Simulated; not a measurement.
# In2Ba2Zn2, PBE: a self-consistent calculation at fixed positions

Program: an electronic-structure code (development build), plane waves with its own PAW datasets. The cell is a known structure type with other elements put in, then strained and with its atoms displaced. It was generated, and needn't be a real material.

## Input

Lengths are in Å, energies in eV and positions fractional. Keys for the starting density, mixing and convergence are left out.

```yaml
crystal:
  lattice:
    - [2.237909, 3.92758, -0.011327]
    - [-2.252631, 3.93608, -0.009627]
    - [-0.003562, -0.025342, 9.428508]
  atoms:
    - { symbol: In, position: [0.259711, 0.340381, 0.255013] }
    - { symbol: In, position: [0.572439, 0.68074, 0.753405] }
    - { symbol: Ba, position: [0.9967, 0.975328, 0.042333] }
    - { symbol: Ba, position: [0.923978, 0.019734, 0.493672] }
    - { symbol: Zn, position: [0.308763, 0.290192, 0.751927] }
    - { symbol: Zn, position: [0.583376, 0.709766, 0.236917] }
kpoints:
  mp_grid: { grid: [5, 5, 2], shift: [0.0, 0.5, 0.5] }
magnetization:
  spin_polarized: false
scf:
  occupations: { method: fermi_dirac }
  lower_state_search: "off"
hamiltonian:
  pseudopotentials: { kind: paw }
  xc: pbe
basis:
  ecutwfc: 420
```

## Result

- Free energy: -29733.3095 eV per cell, -4955.5516 eV per atom (its zero depends on the PAW datasets)
- Energy extrapolated to zero smearing: -29733.2210 eV per cell
- Valence electrons: 70
- k-points at the start of the run: 25
- Spin: not polarised

Electrons near each atom are the smooth valence density's integral over a sphere (radii in Å: In 1.40, Ba 1.40, Zn 1.40). The spheres may overlap, only waves up to 11 Å⁻¹ are summed, and the values aren't ionic charges.

| Atom | Electrons |
|---|---|
| In 1 | 11.75 |
| In 2 | 11.63 |
| Ba 3 | 7.44 |
| Ba 4 | 7.40 |
| Zn 5 | 11.32 |
| Zn 6 | 11.43 |

Long-wave Fourier components of the smooth valence density, as its integral over the cell times exp(-iG·r), in electrons:

| h k l | d, Å | Re | Im |
|---|---|---|---|
| 0 0 1 | 9.428 | 0.67 | -2.63 |
| 0 0 2 | 4.714 | -29.3 | -3.03 |
| 1 1 0 | 3.932 | -8.22 | -4.79 |
| 0 1 0 | 3.906 | -3.54 | 0.74 |
| 1 0 0 | 3.893 | -11.0 | -6.89 |
| 1 1 -1 | 3.636 | 0.06 | -2.38 |
| 1 1 1 | 3.622 | -0.10 | -1.30 |
| 0 1 -1 | 3.611 | -3.05 | 2.62 |
| 0 1 1 | 3.606 | 2.43 | 1.94 |
| 1 0 -1 | 3.603 | -1.22 | 2.72 |
| 1 0 1 | 3.594 | 0.24 | -5.37 |
| 0 0 3 | 3.143 | -3.27 | -3.30 |
| 1 1 -2 | 3.027 | 22.8 | 9.60 |
| 1 1 2 | 3.011 | 20.2 | 6.32 |

This state isn't known to be the ground state.
